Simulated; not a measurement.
# Th2Ni4, PBE: a self-consistent calculation at fixed positions

Program: an electronic-structure code (development build), plane waves with its own PAW datasets. The cell is strained, with displaced atoms. It was generated, and needn't be a real material.

## Input

Lengths are in Å, energies in eV and positions fractional. Keys for the starting density, mixing and convergence are left out.

```yaml
crystal:
  lattice:
    - [1.954366, 3.306517, -0.04206]
    - [-2.087995, 3.383667, -0.089016]
    - [0.091024, -0.146699, 7.646159]
  atoms:
    - { symbol: Th, position: [0.005532, 0.99495, 0.008418] }
    - { symbol: Th, position: [0.014211, 0.986957, 0.490337] }
    - { symbol: Ni, position: [0.318421, 0.336281, 0.263365] }
    - { symbol: Ni, position: [0.320048, 0.327196, 0.750875] }
    - { symbol: Ni, position: [0.659488, 0.678435, 0.251021] }
    - { symbol: Ni, position: [0.653499, 0.674295, 0.74594] }
kpoints:
  mp_grid: { grid: [5, 5, 3], shift: [0.5, 0.0, 0.5] }
magnetization:
  spin_polarized: false
scf:
  occupations: { method: fermi_dirac }
  lower_state_search: "off"
hamiltonian:
  pseudopotentials: { kind: paw }
  xc: pbe
basis:
  ecutwfc: 420
```

## Result

- Free energy: -49828.5084 eV per cell, -8304.7514 eV per atom (its zero depends on the PAW datasets)
- Energy extrapolated to zero smearing: -49828.4126 eV per cell
- Valence electrons: 96
- k-points at the start of the run: 38
- Spin: not polarised

Electrons near each atom are the smooth valence density's integral over a sphere (radii in Å: Th 1.40, Ni 1.38). The spheres may overlap, only waves up to 11 Å⁻¹ are summed, and the values aren't ionic charges.

| Atom | Electrons |
|---|---|
| Th 1 | 8.59 |
| Th 2 | 8.64 |
| Ni 3 | 18.09 |
| Ni 4 | 17.95 |
| Ni 5 | 18.10 |
| Ni 6 | 17.95 |

Long-wave Fourier components of the smooth valence density, as the integral over the cell of the density times exp(-iG·r), in electrons:

| h k l | d, Å | Re | Im |
|---|---|---|---|
| 0 0 1 | 7.640 | -1.90 | -1.08 |
| 0 0 2 | 3.820 | -48.6 | 2.21 |
| 0 1 0 | 3.517 | -17.2 | 1.30 |
| 1 0 0 | 3.400 | -18.5 | -2.77 |
| 1 1 0 | 3.341 | -21.6 | -1.62 |
| 0 1 -1 | 3.244 | 0.14 | 0.48 |
| 0 1 1 | 3.148 | 1.40 | 0.20 |
| 1 0 -1 | 3.107 | 0.46 | 1.90 |
| 1 0 1 | 3.105 | 0.95 | -0.20 |
| 1 1 -1 | 3.105 | 0.04 | -0.25 |
| 1 1 1 | 3.019 | 1.56 | -0.72 |
| 0 1 -2 | 2.640 | 27.0 | 0.46 |
| 1 1 -2 | 2.564 | 34.4 | 2.48 |
| 0 0 3 | 2.547 | 4.08 | -1.22 |

This state isn't known to be the ground state. Spin polarisation was switched off, and a magnetic state may lie much lower.
